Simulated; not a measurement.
# Pt2Pb2, r2SCAN: a self-consistent calculation at fixed positions

Program: an electronic-structure code (development build), plane waves with its own PAW datasets. The cell is strained, with displaced atoms. It was generated, and needn't be a real material.

## Input

Lengths are in Å, energies in eV and positions fractional. Keys for the starting density, mixing and convergence are left out.

```yaml
crystal:
  lattice:
    - [4.243065, -0.049789, -0.020755]
    - [-2.164651, 3.708549, 0.037326]
    - [-0.026644, 0.039948, 5.408904]
  atoms:
    - { symbol: Pt, position: [0.360434, 0.734364, 0.258813] }
    - { symbol: Pt, position: [0.742396, 0.38654, 0.755832] }
    - { symbol: Pb, position: [0.0595, 0.074355, 0.978487] }
    - { symbol: Pb, position: [0.032658, 0.98474, 0.53544] }
kpoints:
  mp_grid: { grid: [5, 5, 4], shift: [0.5, 0.5, 0.0] }
magnetization:
  spin_polarized: false
scf:
  occupations: { method: fermi_dirac, width: 0.0315 }
  lower_state_search: "off"
hamiltonian:
  pseudopotentials: { kind: paw }
  xc: r2scan
basis:
  ecutwfc: 500
```

## Result

- Free energy: -48912.1418 eV per cell, -12228.0354 eV per atom (its zero depends on the PAW datasets)
- Energy extrapolated to zero smearing: -48912.1382 eV per cell
- Valence electrons: 64
- k-points at the start of the run: 51
- Spin: not polarised

Electrons near each atom are the smooth valence density's integral over a sphere (radii in Å: Pt 1.40, Pb 1.40). The spheres may overlap, only waves up to 11 Å⁻¹ are summed, and the values aren't ionic charges.

| Atom | Electrons |
|---|---|
| Pt 1 | 16.99 |
| Pt 2 | 17.23 |
| Pb 3 | 12.40 |
| Pb 4 | 12.47 |

Long-wave Fourier components of the smooth valence density, as its integral over the cell times exp(-iG·r), in electrons:

| h k l | d, Å | Re | Im |
|---|---|---|---|
| 0 0 1 | 5.408 | -0.12 | 3.97 |
| 1 -1 0 | 3.714 | 0.56 | -2.82 |
| 0 1 0 | 3.683 | 5.96 | 1.18 |
| 1 0 0 | 3.639 | 8.23 | -2.11 |
| 1 -1 -1 | 3.084 | -16.5 | -1.50 |
| 0 1 1 | 3.065 | 17.7 | -9.75 |
| 1 -1 1 | 3.039 | 17.5 | 5.73 |
| 0 1 -1 | 3.024 | -19.3 | -0.22 |
| 1 0 -1 | 3.021 | 18.8 | -9.44 |
| 1 0 1 | 3.018 | -18.5 | 8.71 |
| 0 0 2 | 2.704 | -7.15 | 0.72 |
| 1 -1 -2 | 2.203 | 19.9 | 1.36 |
| 0 1 2 | 2.195 | 15.5 | -5.68 |
| 1 0 -2 | 2.172 | 13.6 | -2.95 |

This state isn't known to be the ground state.
